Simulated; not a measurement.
# La20N20, r2SCAN: a self-consistent calculation at fixed positions

Program: an electronic-structure code (development build), plane waves with its own PAW datasets. The cell is a slab in vacuum. It was generated, and needn't be a real material.

## Input

Lengths are in Å, energies in eV and positions fractional. Keys for the starting density, mixing and convergence are left out.

```yaml
crystal:
  lattice:
    - [3.760993, 0.0, 0.0]
    - [1.90955, -3.273943, 0.0]
    - [0.0, 0.0, 70.367236]
  atoms:
    - { symbol: La, position: [0.230008, 0.278301, 0.03308] }
    - { symbol: La, position: [0.593297, 0.635803, 0.075417] }
    - { symbol: La, position: [0.915509, 0.984103, 0.118432] }
    - { symbol: La, position: [0.291831, 0.327626, 0.163125] }
    - { symbol: La, position: [0.597411, 0.718848, 0.203336] }
    - { symbol: La, position: [0.012023, 0.985949, 0.244443] }
    - { symbol: La, position: [0.285076, 0.381164, 0.286191] }
    - { symbol: La, position: [0.647698, 0.701032, 0.334509] }
    - { symbol: La, position: [0.949637, 0.070937, 0.376416] }
    - { symbol: La, position: [0.306745, 0.474785, 0.419267] }
    - { symbol: La, position: [0.601134, 0.754513, 0.461075] }
    - { symbol: La, position: [0.962833, 0.222426, 0.507305] }
    - { symbol: La, position: [0.333087, 0.4557, 0.549178] }
    - { symbol: La, position: [0.680945, 0.820653, 0.589507] }
    - { symbol: La, position: [0.027683, 0.115087, 0.630514] }
    - { symbol: La, position: [0.351717, 0.540473, 0.674033] }
    - { symbol: La, position: [0.698038, 0.902902, 0.718712] }
    - { symbol: La, position: [0.999274, 0.274416, 0.757375] }
    - { symbol: La, position: [0.362438, 0.587096, 0.808495] }
    - { symbol: La, position: [0.653528, 0.940159, 0.852797] }
    - { symbol: "N", position: [0.584507, 0.512068, 0.008782] }
    - { symbol: "N", position: [0.890239, 0.984658, 0.053145] }
    - { symbol: "N", position: [0.288499, 0.275949, 0.096094] }
    - { symbol: "N", position: [0.673548, 0.583454, 0.139163] }
    - { symbol: "N", position: [0.989932, 0.966517, 0.180919] }
    - { symbol: "N", position: [0.318781, 0.297256, 0.227723] }
    - { symbol: "N", position: [0.620257, 0.704011, 0.269412] }
    - { symbol: "N", position: [0.975918, 0.974635, 0.309785] }
    - { symbol: "N", position: [0.253822, 0.410663, 0.356593] }
    - { symbol: "N", position: [0.631538, 0.763947, 0.394614] }
    - { symbol: "N", position: [0.933749, 0.174649, 0.439652] }
    - { symbol: "N", position: [0.341655, 0.413941, 0.481541] }
    - { symbol: "N", position: [0.627859, 0.886474, 0.527306] }
    - { symbol: "N", position: [0.017775, 0.193908, 0.570071] }
    - { symbol: "N", position: [0.340121, 0.513639, 0.613259] }
    - { symbol: "N", position: [0.653826, 0.895011, 0.65556] }
    - { symbol: "N", position: [0.00324, 0.246199, 0.69893] }
    - { symbol: "N", position: [0.259888, 0.581674, 0.743424] }
    - { symbol: "N", position: [0.635941, 0.950794, 0.782811] }
    - { symbol: "N", position: [0.01415, 0.271825, 0.827101] }
kpoints:
  mp_grid: { grid: [6, 6, 1], shift: [0.0, 0.0, 0.0] }
magnetization:
  spin_polarized: false
scf:
  occupations: { method: fermi_dirac }
  lower_state_search: "off"
hamiltonian:
  pseudopotentials: { kind: paw }
  xc: r2scan
basis:
  ecutwfc: 500
```

## Result

- Free energy: -133039.1901 eV per cell, -3325.9798 eV per atom (its zero depends on the PAW datasets)
- Energy extrapolated to zero smearing: -133038.8976 eV per cell
- Valence electrons: 320
- k-points at the start of the run: 20
- Spin: not polarised

Electrons near each atom are the smooth valence density's integral over a sphere (radii in Å: La 1.40, N 1.02). The spheres may overlap, only waves up to 11 Å⁻¹ are summed, and the values aren't ionic charges.

| Atom | Electrons |
|---|---|
| La 1 | 8.22 |
| La 2 | 8.25 |
| La 3 | 8.26 |
| La 4 | 8.30 |
| La 5 | 8.27 |
| La 6 | 8.33 |
| La 7 | 8.30 |
| La 8 | 8.20 |
| La 9 | 8.34 |
| La 10 | 8.24 |
| La 11 | 8.29 |
| La 12 | 8.23 |
| La 13 | 8.34 |
| La 14 | 8.29 |
| La 15 | 8.33 |
| La 16 | 8.25 |
| La 17 | 8.28 |
| La 18 | 8.46 |
| La 19 | 8.21 |
| La 20 | 8.18 |
| N 21 | 4.33 |
| N 22 | 4.78 |
| N 23 | 4.77 |
| N 24 | 4.74 |
| N 25 | 4.83 |
| N 26 | 4.83 |
| N 27 | 4.81 |
| N 28 | 4.65 |
| N 29 | 4.79 |
| N 30 | 4.78 |
| N 31 | 4.81 |
| N 32 | 4.72 |
| N 33 | 4.80 |
| N 34 | 4.84 |
| N 35 | 4.83 |
| N 36 | 4.77 |
| N 37 | 4.74 |
| N 38 | 4.95 |
| N 39 | 4.57 |
| N 40 | 4.72 |

Long-wave Fourier components of the smooth valence density, as its integral over the cell times exp(-iG·r), in electrons:

| h k l | d, Å | Re | Im |
|---|---|---|---|
| 0 0 1 | 70.367 | -46.3 | -20.9 |
| 0 0 2 | 35.184 | -29.7 | -35.2 |
| 0 0 3 | 23.456 | -11.8 | -33.3 |
| 0 0 4 | 17.592 | 0.83 | -26.4 |
| 0 0 5 | 14.073 | 10.7 | -16.3 |
| 0 0 6 | 11.728 | 2.70 | -10.2 |
| 0 0 7 | 10.053 | 4.01 | -0.32 |
| 0 0 8 | 8.796 | -1.17 | 1.10 |
| 0 0 9 | 7.819 | -10.1 | -3.05 |
| 0 0 10 | 7.037 | -11.1 | -6.19 |
| 0 0 11 | 6.397 | 5.15 | -10.4 |
| 0 0 12 | 5.864 | 2.40 | -8.45 |
| 0 0 13 | 5.413 | 1.60 | 1.88 |
| 0 0 14 | 5.026 | -2.89 | -4.41 |

This state isn't known to be the ground state.
